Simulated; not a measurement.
# Zn2K2Sb2, a composed functional: a self-consistent calculation at fixed positions

Program: an electronic-structure code (development build), plane waves with its own PAW datasets. The cell is a known structure type with other elements put in, at an estimated volume. It was generated, and needn't be a real material.

## Input

Lengths are in Å, energies in eV and positions fractional. Keys for the starting density, mixing and convergence are left out.

```yaml
crystal:
  lattice:
    - [4.801271, 0.0, 0.0]
    - [0.0, 4.801271, 0.0]
    - [0.0, 0.0, 8.099442]
  atoms:
    - { symbol: Zn, position: [0.75, 0.25, 0.5] }
    - { symbol: Zn, position: [0.25, 0.75, 0.5] }
    - { symbol: K, position: [0.25, 0.25, 0.153] }
    - { symbol: K, position: [0.75, 0.75, 0.847] }
    - { symbol: Sb, position: [0.25, 0.25, 0.721] }
    - { symbol: Sb, position: [0.75, 0.75, 0.279] }
kpoints:
  mp_grid: { grid: [2, 2, 1], shift: [0, 0, 0] }
magnetization:
  spin_polarized: false
scf:
  occupations: { method: fermi_dirac }
hamiltonian:
  pseudopotentials: { kind: paw }
  xc: { preset: r2scan0, exx: 0.249 }
basis:
  ecutwfc: 500
```

## Result

The hybrid ran on the mesh above. Its free energy and density were then corrected to a 4×4×3 mesh, by adding the change that an r2SCAN run showed between the two meshes.

- Free energy: -22733.5297 eV per cell, -3788.9216 eV per atom (its zero depends on the PAW datasets)
- Valence electrons: 72
- k-points at the start of the run: 3
- Spin: not polarised

Electrons near each atom are the smooth valence density's integral over a sphere (radii in Å: Zn 1.40, K 1.40, Sb 1.40). The spheres may overlap, only waves up to 11 Å⁻¹ are summed, and the values aren't ionic charges.

| Atom | Electrons |
|---|---|
| Zn 1 | 10.89 |
| Zn 2 | 10.89 |
| K 3 | 7.85 |
| K 4 | 7.85 |
| Sb 5 | 13.09 |
| Sb 6 | 13.09 |

Long-wave Fourier components of the smooth valence density, as the integral over the cell of the density times exp(-iG·r), in electrons:

| h k l | d, Å | Re | Im |
|---|---|---|---|
| 0 0 1 | 8.099 | -18.4 | 0.00 |
| 0 1 1 | 4.130 | 11.6 | 0.00 |
| 0 1 -1 | 4.130 | -11.6 | 0.00 |
| 1 0 1 | 4.130 | 11.6 | 0.00 |
| 1 0 -1 | 4.130 | -11.6 | 0.00 |
| 0 0 2 | 4.050 | -5.74 | 0.00 |
| 1 1 0 | 3.395 | -12.8 | 0.00 |
| 1 -1 0 | 3.395 | 12.8 | 0.00 |
| 1 1 1 | 3.131 | -20.0 | 0.00 |
| 1 1 -1 | 3.131 | -20.0 | 0.00 |
| 1 -1 1 | 3.131 | 20.0 | 0.00 |
| 1 -1 -1 | 3.131 | 20.0 | 0.00 |
| 0 1 2 | 3.096 | -16.2 | 0.00 |
| 0 1 -2 | 3.096 | 16.2 | 0.00 |

This state isn't known to be the ground state.
